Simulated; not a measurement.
# CsHgF3, r2SCAN: a self-consistent calculation at fixed positions

Program: an electronic-structure code (development build), plane waves with its own PAW datasets. The cell is strained, with displaced atoms. It was generated, and needn't be a real material.

## Input

Lengths are in Å, energies in eV and positions fractional. Keys for the starting density, mixing and convergence are left out.

```yaml
crystal:
  lattice:
    - [4.49815, -0.029746, -0.052617]
    - [-0.029746, 4.574502, -0.012023]
    - [-0.052617, -0.012023, 4.395304]
  atoms:
    - { symbol: Cs, position: [0.999739, 0.013121, 0.963366] }
    - { symbol: Hg, position: [0.515062, 0.493664, 0.508967] }
    - { symbol: F, position: [0.993896, 0.488666, 0.458099] }
    - { symbol: F, position: [0.487605, 0.038797, 0.54103] }
    - { symbol: F, position: [0.526226, 0.488806, 0.985496] }
kpoints:
  mp_grid: { grid: [4, 4, 4], shift: [0.5, 0.5, 0.5] }
magnetization:
  spin_polarized: false
scf:
  occupations: { method: fermi_dirac }
  lower_state_search: "off"
hamiltonian:
  pseudopotentials: { kind: paw }
  xc: r2scan
basis:
  ecutwfc: 500
```

## Result

- Free energy: -21944.8347 eV per cell, -4388.9669 eV per atom (its zero depends on the PAW datasets)
- Energy extrapolated to zero smearing: -21944.8347 eV per cell
- Valence electrons: 50
- k-points at the start of the run: 32
- Spin: not polarised

Electrons near each atom are the smooth valence density's integral over a sphere (radii in Å: Cs 1.40, Hg 1.40, F 0.96). The spheres may overlap, only waves up to 11 Å⁻¹ are summed, and the values aren't ionic charges.

| Atom | Electrons |
|---|---|
| Cs 1 | 6.70 |
| Hg 2 | 18.56 |
| F 3 | 6.71 |
| F 4 | 6.73 |
| F 5 | 6.73 |

Long-wave Fourier components of the smooth valence density, as the integral over the cell of the density times exp(-iG·r), in electrons:

| h k l | d, Å | Re | Im |
|---|---|---|---|
| 0 1 0 | 4.574 | -17.1 | -3.52 |
| 1 0 0 | 4.497 | -16.7 | 2.29 |
| 0 0 1 | 4.394 | -16.5 | 2.60 |
| 1 -1 0 | 3.228 | 10.9 | -4.42 |
| 1 1 0 | 3.186 | 10.8 | -1.22 |
| 1 0 -1 | 3.181 | 10.6 | 3.34 |
| 0 1 -1 | 3.178 | 10.4 | -0.85 |
| 0 1 1 | 3.160 | 11.0 | 3.95 |
| 1 0 1 | 3.106 | 10.4 | -3.46 |
| 1 -1 -1 | 2.618 | 5.00 | 0.20 |
| 1 1 -1 | 2.605 | 6.00 | -1.88 |
| 1 -1 1 | 2.586 | 6.13 | 3.43 |
| 1 1 1 | 2.554 | 5.42 | 1.25 |
| 0 2 0 | 2.287 | 23.9 | -0.34 |

This state isn't known to be the ground state.
